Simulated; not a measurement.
# INb, PBE with spin-orbit coupling: a self-consistent calculation at fixed positions

Program: an electronic-structure code (development build), plane waves with its own PAW datasets. The cell is a known structure type with other elements put in, then strained and with its atoms displaced. It was generated, and needn't be a real material.

## Input

Lengths are in Å, energies in eV and positions fractional. Keys for the starting density, mixing and convergence are left out.

```yaml
crystal:
  lattice:
    - [0.017885, 3.114908, 3.248945]
    - [3.144342, -0.011522, 3.278353]
    - [3.183027, 3.182999, -0.050207]
  atoms:
    - { symbol: I, position: [0.275408, 0.261558, 0.260309] }
    - { symbol: Nb, position: [0.034999, 0.006673, 0.982728], spin: 1, spin_axis: [0.11666, 0.05058, 0.99188] }
kpoints:
  mp_grid: { grid: [5, 5, 5], shift: [0.0, 0.5, 0.5] }
magnetization:
  noncollinear: true
  spin_orbit: true
scf:
  occupations: { method: cold, width: 0.1642 }
hamiltonian:
  pseudopotentials: { kind: paw_fr }
  xc: pbe
basis:
  ecutwfc: 420
```

## Result

- Free energy: -12066.9020 eV per cell, -6033.4510 eV per atom (its zero depends on the PAW datasets)
- Energy extrapolated to zero smearing: -12066.9016 eV per cell
- Valence electrons: 30
- k-points at the start of the run: 125
- Spin: spinor wavefunctions
- Total spin moment of the cell: about (0.8, -1.1, 0.6) μB

Electrons near each atom are the smooth valence density's integral over a sphere (radii in Å: I 1.40, Nb 1.40). The spheres may overlap, only waves up to 11 Å⁻¹ are summed, and the values aren't ionic charges. The spin moments are the program's own, under a smooth weight round each atom that overlaps its neighbours', so an atom can show some of a neighbour's spin and they needn't add up to the total.

| Atom | Electrons | Spin moment (x, y, z), μB |
|---|---|---|
| I 1 | 15.24 | 0.01, -0.02, 0.01 |
| Nb 2 | 11.29 | 0.48, -0.64, 0.36 |

Long-wave Fourier components of the smooth valence density, as its integral over the cell times exp(-iG·r), in electrons:

| h k l | d, Å | Re | Im |
|---|---|---|---|
| 0 0 1 | 3.753 | 7.54 | -10.9 |
| 0 1 0 | 3.691 | 7.39 | -12.0 |
| 1 1 1 | 3.677 | 11.6 | 9.92 |
| 1 0 0 | 3.647 | 6.13 | -13.3 |
| 1 1 0 | 3.288 | -3.35 | 0.57 |
| 0 1 1 | 3.154 | -3.24 | 1.92 |
| 1 0 1 | 3.154 | -3.10 | 1.54 |
| 0 1 -1 | 2.304 | 12.5 | -0.78 |
| 1 0 -1 | 2.283 | 12.1 | -2.26 |
| 1 2 1 | 2.269 | 11.7 | -3.66 |
| 1 1 2 | 2.250 | 11.7 | -2.87 |
| 2 1 1 | 2.248 | 11.1 | -5.01 |
| 1 -1 0 | 2.211 | 11.8 | -1.45 |
| 1 1 -1 | 1.988 | 2.40 | -7.62 |

This state isn't known to be the ground state.
